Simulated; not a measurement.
# Ag7O8N, r2SCAN: a self-consistent calculation at fixed positions

Program: an electronic-structure code (development build), plane waves with its own PAW datasets. The cell is strained, with displaced atoms. It was generated, and needn't be a real material.

## Input

Lengths are in Å, energies in eV and positions fractional. Keys for the starting density, mixing and convergence are left out.

```yaml
crystal:
  lattice:
    - [-0.030006, 5.197075, 5.03747]
    - [4.877729, 0.054928, 4.952535]
    - [4.950365, 5.184777, -0.017708]
  atoms:
    - { symbol: Ag, position: [0.493396, 0.506184, 0.489837] }
    - { symbol: O, position: [0.387331, 0.376404, 0.34483] }
    - { symbol: O, position: [0.133175, 0.634036, 0.64628] }
    - { symbol: O, position: [0.383441, 0.409411, 0.876867] }
    - { symbol: O, position: [0.644224, 0.110617, 0.599754] }
    - { symbol: O, position: [0.858058, 0.36614, 0.407409] }
    - { symbol: O, position: [0.642648, 0.632197, 0.606362] }
    - { symbol: O, position: [0.371561, 0.866149, 0.391682] }
    - { symbol: O, position: [0.632356, 0.62743, 0.110351] }
    - { symbol: "N", position: [0.006515, 0.986821, 0.022492] }
    - { symbol: Ag, position: [0.712524, 0.752797, 0.293268] }
    - { symbol: Ag, position: [0.27327, 0.187869, 0.792875] }
    - { symbol: Ag, position: [0.222141, 0.7582, 0.793477] }
    - { symbol: Ag, position: [0.769561, 0.230376, 0.247404] }
    - { symbol: Ag, position: [0.749641, 0.252844, 0.779495] }
    - { symbol: Ag, position: [0.253744, 0.741853, 0.274582] }
kpoints:
  mp_grid: { grid: [3, 3, 3], shift: [0.5, 0.5, 0.5] }
magnetization:
  spin_polarized: false
scf:
  occupations: { method: fermi_dirac }
  lower_state_search: "off"
hamiltonian:
  pseudopotentials: { kind: paw }
  xc: r2scan
basis:
  ecutwfc: 500
```

## Result

- Free energy: -58122.4403 eV per cell, -3632.6525 eV per atom (its zero depends on the PAW datasets)
- Energy extrapolated to zero smearing: -58122.1158 eV per cell
- Valence electrons: 186
- k-points at the start of the run: 14
- Spin: not polarised

Electrons near each atom are the smooth valence density's integral over a sphere (radii in Å: Ag 1.40, O 0.95, N 1.02). The spheres may overlap, only waves up to 11 Å⁻¹ are summed, and the values aren't ionic charges.

| Atom | Electrons |
|---|---|
| Ag 1 | 18.81 |
| O 2 | 5.44 |
| O 3 | 5.49 |
| O 4 | 5.50 |
| O 5 | 5.47 |
| O 6 | 5.48 |
| O 7 | 5.57 |
| O 8 | 5.58 |
| O 9 | 5.46 |
| N 10 | 4.45 |
| Ag 11 | 18.55 |
| Ag 12 | 17.86 |
| Ag 13 | 18.11 |
| Ag 14 | 18.09 |
| Ag 15 | 17.95 |
| Ag 16 | 18.23 |

Long-wave Fourier components of the smooth valence density, as its integral over the cell times exp(-iG·r), in electrons:

| h k l | d, Å | Re | Im |
|---|---|---|---|
| 1 0 0 | 5.857 | -29.7 | 0.60 |
| 0 0 1 | 5.839 | -23.0 | -2.01 |
| 1 1 1 | 5.807 | -21.5 | -0.12 |
| 0 1 0 | 5.725 | -19.4 | 4.04 |
| 1 0 1 | 5.163 | 51.4 | -3.81 |
| 1 1 0 | 5.003 | 55.7 | -5.01 |
| 0 1 1 | 4.928 | 47.7 | -4.48 |
| 2 1 1 | 3.617 | -9.58 | 4.61 |
| 1 1 2 | 3.580 | -9.16 | 3.61 |
| 0 1 -1 | 3.569 | -7.10 | -12.4 |
| 1 -1 0 | 3.550 | -11.7 | -1.07 |
| 1 0 -1 | 3.548 | -7.35 | -12.2 |
| 1 2 1 | 3.475 | -9.58 | -11.6 |
| 2 1 2 | 3.103 | -1.58 | -4.31 |

This state isn't known to be the ground state.
